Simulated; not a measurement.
# In4TiZr, r2SCAN: a self-consistent calculation at fixed positions

Program: an electronic-structure code (development build), plane waves with its own PAW datasets. The cell is a known structure type with other elements put in, at an estimated volume. It was generated, and needn't be a real material.

## Input

Lengths are in Å, energies in eV and positions fractional. Keys for the starting density, mixing and convergence are left out.

```yaml
crystal:
  lattice:
    - [6.099179, 0.0, 0.0]
    - [0.0, 3.668506, 0.0]
    - [0.0, 0.0, 6.199165]
  atoms:
    - { symbol: In, position: [0.25, 0.0, 0.33] }
    - { symbol: In, position: [0.75, 0.0, 0.67] }
    - { symbol: Ti, position: [0.0, 0.0, 0.0] }
    - { symbol: In, position: [0.25, 0.5, 0.83] }
    - { symbol: In, position: [0.75, 0.5, 0.17] }
    - { symbol: Zr, position: [0.0, 0.5, 0.5] }
kpoints:
  mp_grid: { grid: [3, 5, 3], shift: [0.0, 0.0, 0.0] }
magnetization:
  spin_polarized: false
scf:
  occupations: { method: fermi_dirac }
  lower_state_search: "off"
hamiltonian:
  pseudopotentials: { kind: paw }
  xc: r2scan
basis:
  ecutwfc: 500
```

## Result

- Free energy: -29140.9149 eV per cell, -4856.8192 eV per atom (its zero depends on the PAW datasets)
- Energy extrapolated to zero smearing: -29140.7993 eV per cell
- Valence electrons: 76
- k-points at the start of the run: 15
- Spin: not polarised

Electrons near each atom are the smooth valence density's integral over a sphere (radii in Å: In 1.40, Ti 1.40, Zr 1.40). The spheres may overlap, only waves up to 11 Å⁻¹ are summed, and the values aren't ionic charges.

| Atom | Electrons |
|---|---|
| In 1 | 11.70 |
| In 2 | 11.70 |
| Ti 3 | 11.16 |
| In 4 | 11.66 |
| In 5 | 11.66 |
| Zr 6 | 10.58 |

Long-wave Fourier components of the smooth valence density, as its integral over the cell times exp(-iG·r), in electrons:

| h k l | d, Å | Re | Im |
|---|---|---|---|
| 0 0 1 | 6.199 | 0.50 | 0.00 |
| 1 0 0 | 6.099 | 20.4 | 0.00 |
| 1 0 1 | 4.348 | 0.88 | 0.00 |
| 1 0 -1 | 4.348 | 0.87 | 0.00 |
| 0 1 0 | 3.668 | 1.11 | 0.00 |
| 0 1 1 | 3.157 | -1.16 | 0.00 |
| 0 1 -1 | 3.157 | -1.16 | 0.00 |
| 1 1 0 | 3.144 | 1.30 | 0.00 |
| 1 -1 0 | 3.144 | 1.30 | 0.00 |
| 0 0 2 | 3.100 | -2.89 | 0.00 |
| 2 0 0 | 3.050 | -17.3 | 0.00 |
| 1 1 1 | 2.804 | -12.6 | 0.00 |
| 1 1 -1 | 2.804 | 36.9 | 0.00 |
| 1 -1 1 | 2.804 | -12.6 | 0.00 |

This state isn't known to be the ground state.
